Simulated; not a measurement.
# O8Li6Mn2, r2SCAN +U: a self-consistent calculation at fixed positions

Program: an electronic-structure code (development build), plane waves with its own PAW datasets. The cell is a known structure type with other elements put in, at an estimated volume. It was generated, and needn't be a real material.

## Input

Lengths are in Å, energies in eV and positions fractional. Keys for the starting density, mixing and convergence are left out.

```yaml
crystal:
  lattice:
    - [6.238001, 0.0, 0.0]
    - [0.0, 5.370327, 0.0]
    - [0.0, 0.0, 4.878162]
  atoms:
    - { symbol: O, position: [0.5, 0.1736, 0.8478] }
    - { symbol: O, position: [0.0, 0.8264, 0.3478] }
    - { symbol: O, position: [0.2239, 0.6804, 0.891] }
    - { symbol: O, position: [0.2761, 0.3196, 0.391] }
    - { symbol: O, position: [0.7761, 0.6804, 0.891] }
    - { symbol: O, position: [0.7239, 0.3196, 0.391] }
    - { symbol: Li, position: [0.5, 0.8326, 0.9848] }
    - { symbol: Li, position: [0.0, 0.1674, 0.4848] }
    - { symbol: Mn, position: [0.0, 0.82961, 0.0], spin: 4.5 }
    - { symbol: Mn, position: [0.5, 0.17039, 0.5], spin: 4.5 }
    - { symbol: O, position: [0.0, 0.1296, 0.8952] }
    - { symbol: O, position: [0.5, 0.8704, 0.3952] }
    - { symbol: Li, position: [0.247, 0.3315, 0.9872] }
    - { symbol: Li, position: [0.253, 0.6685, 0.4872] }
    - { symbol: Li, position: [0.753, 0.3315, 0.9872] }
    - { symbol: Li, position: [0.747, 0.6685, 0.4872] }
kpoints:
  mp_grid: { grid: [3, 4, 4], shift: [0.5, 0.0, 0.0] }
magnetization:
  spin_polarized: true
scf:
  occupations: { method: gaussian, width: 0.1387 }
hamiltonian:
  pseudopotentials: { kind: paw }
  xc: r2scan
  hubbard:
    sites: [{ species: Mn, l: d, u: 6.35, j: 0.83 }]
    projectors: all-electron-ortho-atomic
total_charge: -1
basis:
  ecutwfc: 500
```

## Result

- Free energy: -13584.3720 eV per cell, -849.0232 eV per atom (its zero depends on the PAW datasets)
- Energy extrapolated to zero smearing: -13584.3500 eV per cell
- Valence electrons: 97
- k-points at the start of the run: 18
- Spin: collinear
- Total spin moment of the cell: about 5.0 μB

Electrons near each atom are the smooth valence density's integral over a sphere (radii in Å: O 0.95, Li 1.40, Mn 1.40). The spheres may overlap, only waves up to 11 Å⁻¹ are summed, and the values aren't ionic charges. The spin moments are the program's own, from other spheres that don't overlap.

| Atom | Electrons | Spin moment, μB |
|---|---|---|
| O 1 | 5.82 | -0.02 |
| O 2 | 5.82 | -0.02 |
| O 3 | 5.81 | -0.04 |
| O 4 | 5.81 | -0.04 |
| O 5 | 5.81 | -0.04 |
| O 6 | 5.81 | -0.04 |
| Li 7 | 3.64 | 0.01 |
| Li 8 | 3.64 | 0.01 |
| Mn 9 | 17.22 | 2.14 |
| Mn 10 | 17.22 | 2.14 |
| O 11 | 5.81 | -0.02 |
| O 12 | 5.81 | -0.02 |
| Li 13 | 3.82 | 0.00 |
| Li 14 | 3.82 | 0.00 |
| Li 15 | 3.82 | 0.00 |
| Li 16 | 3.82 | 0.00 |

Long-wave Fourier components of the smooth valence density, as its integral over the cell times exp(-iG·r), in electrons:

| h k l | d, Å | Re | Im |
|---|---|---|---|
| 0 1 0 | 5.370 | 13.4 | 0.00 |
| 1 1 0 | 4.070 | 0.00 | 21.5 |
| 1 -1 0 | 4.070 | 0.00 | -21.5 |
| 1 0 1 | 3.843 | 23.7 | -0.41 |
| 1 0 -1 | 3.843 | 23.7 | 0.41 |
| 0 1 1 | 3.611 | 0.50 | 19.1 |
| 0 1 -1 | 3.611 | -0.50 | 19.1 |
| 1 1 1 | 3.125 | 9.58 | -0.66 |
| 1 1 -1 | 3.125 | 9.58 | 0.66 |
| 1 -1 1 | 3.125 | 9.58 | -0.66 |
| 1 -1 -1 | 3.125 | 9.58 | 0.66 |
| 2 0 0 | 3.119 | 17.7 | 0.00 |
| 2 1 0 | 2.697 | 30.9 | 0.00 |
| 2 -1 0 | 2.697 | 30.9 | 0.00 |

This state isn't known to be the ground state.
